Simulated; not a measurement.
# KBe2As2, PBE: a self-consistent calculation at fixed positions

Program: an electronic-structure code (development build), plane waves with its own PAW datasets. The cell is a known structure type with other elements put in, at an estimated volume. It was generated, and needn't be a real material.

## Input

Lengths are in Å, energies in eV and positions fractional. Keys for the starting density, mixing and convergence are left out.

```yaml
crystal:
  lattice:
    - [3.789602, 0.0, 0.0]
    - [-1.894801, 3.281894, 0.0]
    - [-1.894801, 1.093961, 8.697033]
  atoms:
    - { symbol: K, position: [0.0, 0.0, 0.0] }
    - { symbol: Be, position: [0.2103, 0.7897, 0.6309] }
    - { symbol: Be, position: [0.7897, 0.2103, 0.3691] }
    - { symbol: As, position: [0.4074, 0.5926, 0.2222] }
    - { symbol: As, position: [0.5926, 0.4074, 0.7778] }
kpoints:
  mp_grid: { grid: [6, 6, 2], shift: [0.0, 0.0, 0.5] }
magnetization:
  spin_polarized: false
scf:
  occupations: { method: fermi_dirac, width: 0.0551 }
  lower_state_search: "off"
hamiltonian:
  pseudopotentials: { kind: paw }
  xc: pbe
basis:
  ecutwfc: 420
```

## Result

- Free energy: -11432.6206 eV per cell, -2286.5241 eV per atom (its zero depends on the PAW datasets)
- Energy extrapolated to zero smearing: -11432.6111 eV per cell
- Valence electrons: 43
- k-points at the start of the run: 21
- Spin: not polarised

Electrons near each atom are the smooth valence density's integral over a sphere (radii in Å: K 1.40, Be 1.31, As 1.40). The spheres may overlap, only waves up to 11 Å⁻¹ are summed, and the values aren't ionic charges.

| Atom | Electrons |
|---|---|
| K 1 | 8.04 |
| Be 2 | 1.33 |
| Be 3 | 1.33 |
| As 4 | 13.96 |
| As 5 | 13.96 |

Long-wave Fourier components of the smooth valence density, as its integral over the cell times exp(-iG·r), in electrons:

| h k l | d, Å | Re | Im |
|---|---|---|---|
| 0 0 1 | 8.697 | 10.9 | 0.00 |
| 0 0 2 | 4.348 | -16.8 | 0.00 |
| 0 1 0 | 3.256 | -12.1 | 0.00 |
| 1 0 0 | 3.256 | -12.1 | 0.00 |
| 1 -1 -1 | 3.256 | -12.1 | 0.00 |
| 0 1 1 | 3.183 | 12.7 | 0.00 |
| 1 0 -1 | 3.183 | 12.7 | 0.00 |
| 1 -1 0 | 3.183 | 12.7 | 0.00 |
| 0 1 -1 | 2.932 | -8.09 | 0.00 |
| 1 0 1 | 2.932 | -8.09 | 0.00 |
| 1 -1 -2 | 2.932 | -8.10 | 0.00 |
| 0 0 3 | 2.899 | -4.03 | 0.00 |
| 0 1 2 | 2.778 | 23.7 | 0.00 |
| 1 0 -2 | 2.778 | 23.7 | 0.00 |

This state isn't known to be the ground state.
